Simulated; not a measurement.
# SeSr, a composed functional: a self-consistent calculation at fixed positions

Program: an electronic-structure code (development build), plane waves with its own PAW datasets. The cell is a known structure type with other elements put in, then strained and with its atoms displaced. It was generated, and needn't be a real material.

## Input

Lengths are in Å, energies in eV and positions fractional. Keys for the starting density, mixing and convergence are left out.

```yaml
crystal:
  lattice:
    - [3.640429, 0.015234, -0.058552]
    - [0.015234, 3.678428, 0.051823]
    - [-0.058552, 0.051823, 3.556984]
  atoms:
    - { symbol: Se, position: [0.473836, 0.48801, 0.506224] }
    - { symbol: Sr, position: [0.000282, 0.002233, 0.983886] }
kpoints:
  mp_grid: { grid: [5, 5, 5], shift: [0.5, 0.0, 0.5] }
magnetization:
  spin_polarized: false
scf:
  occupations: { method: gaussian, width: 0.131 }
  lower_state_search: "off"
hamiltonian:
  pseudopotentials: { kind: paw }
  xc: { exchange: { rpw86: 0.3, rpbe: 0.7 }, correlation: lyp }
basis:
  ecutwfc: 420
```

## Result

- Free energy: -9045.7698 eV per cell, -4522.8849 eV per atom (its zero depends on the PAW datasets)
- Energy extrapolated to zero smearing: -9045.7698 eV per cell
- Valence electrons: 26
- k-points at the start of the run: 63
- Spin: not polarised

Electrons near each atom are the smooth valence density's integral over a sphere (radii in Å: Se 1.40, Sr 1.40). The spheres may overlap, only waves up to 11 Å⁻¹ are summed, and the values aren't ionic charges.

| Atom | Electrons |
|---|---|
| Se 1 | 15.24 |
| Sr 2 | 8.14 |

Long-wave Fourier components of the smooth valence density, as the integral over the cell of the density times exp(-iG·r), in electrons:

| h k l | d, Å | Re | Im |
|---|---|---|---|
| 0 1 0 | 3.677 | -6.67 | -1.02 |
| 1 0 0 | 3.639 | -6.52 | -2.04 |
| 0 0 1 | 3.554 | -6.67 | 1.05 |
| 1 1 0 | 2.598 | 13.4 | 2.29 |
| 0 1 1 | 2.593 | 13.7 | 0.69 |
| 1 0 -1 | 2.585 | 13.4 | 1.61 |
| 1 -1 0 | 2.575 | 13.6 | 0.92 |
| 0 1 -1 | 2.520 | 13.2 | 0.68 |
| 1 0 1 | 2.502 | 13.1 | 1.56 |
| 1 -1 -1 | 2.130 | -5.42 | -1.29 |
| 1 1 -1 | 2.101 | -5.14 | -2.54 |
| 1 1 1 | 2.095 | -5.29 | -1.38 |
| 1 -1 1 | 2.044 | -5.37 | -0.11 |
| 0 2 0 | 1.839 | 8.74 | 1.01 |

This state isn't known to be the ground state.
